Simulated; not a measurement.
# LaSi2Os2, r2SCAN: a self-consistent calculation at fixed positions

Program: an electronic-structure code (development build), plane waves with its own PAW datasets. The cell is a known structure type with other elements put in, at an estimated volume. It was generated, and needn't be a real material.

## Input

Lengths are in Å, energies in eV and positions fractional. Keys for the starting density, mixing and convergence are left out.

```yaml
crystal:
  lattice:
    - [0.0, 4.15453711, 0.0]
    - [4.15453711, 0.0, 0.0]
    - [2.07726856, 2.07726856, -5.21126603]
  atoms:
    - { symbol: La, position: [0.0, 0.0, 0.0] }
    - { symbol: Si, position: [0.38, 0.38, 0.24] }
    - { symbol: Si, position: [0.62, 0.62, 0.76] }
    - { symbol: Os, position: [0.75, 0.25, 0.5] }
    - { symbol: Os, position: [0.25, 0.75, 0.5] }
kpoints:
  mp_grid: { grid: [5, 5, 4], shift: [0.5, 0.5, 0.0] }
magnetization:
  spin_polarized: true
  magnetic_field: 12.94
scf:
  occupations: { method: fermi_dirac }
hamiltonian:
  pseudopotentials: { kind: paw }
  xc: r2scan
basis:
  ecutwfc: 500
```

## Result

- Free energy: -30341.4462 eV per cell, -6068.2892 eV per atom (its zero depends on the PAW datasets)
- Energy extrapolated to zero smearing: -30341.3995 eV per cell
- Valence electrons: 51
- k-points at the start of the run: 33
- Spin: collinear, with every site's spin moment under 0.01 μB

Electrons near each atom are the smooth valence density's integral over a sphere (radii in Å: La 1.40, Si 1.40, Os 1.40). The spheres may overlap, only waves up to 11 Å⁻¹ are summed, and the values aren't ionic charges.

| Atom | Electrons |
|---|---|
| La 1 | 8.25 |
| Si 2 | 3.86 |
| Si 3 | 3.86 |
| Os 4 | 14.97 |
| Os 5 | 14.97 |

Long-wave Fourier components of the smooth valence density, as its integral over the cell times exp(-iG·r), in electrons:

| h k l | d, Å | Re | Im |
|---|---|---|---|
| 0 0 1 | 5.211 | -18.5 | 0.00 |
| 0 1 0 | 3.859 | 3.03 | 0.00 |
| 0 1 1 | 3.859 | 3.03 | 0.00 |
| 1 0 0 | 3.859 | 3.03 | 0.00 |
| 1 0 1 | 3.859 | 3.03 | 0.00 |
| 1 -1 0 | 2.938 | -12.0 | 0.00 |
| 1 1 1 | 2.938 | -12.0 | 0.00 |
| 0 1 2 | 2.665 | 4.10 | 0.00 |
| 0 1 -1 | 2.665 | 4.10 | 0.00 |
| 1 0 2 | 2.665 | 4.10 | 0.00 |
| 1 0 -1 | 2.665 | 4.10 | 0.00 |
| 0 0 2 | 2.606 | 16.9 | 0.00 |
| 1 -1 1 | 2.559 | 18.0 | 0.00 |
| 1 -1 -1 | 2.559 | 18.0 | 0.00 |

This state isn't known to be the ground state.
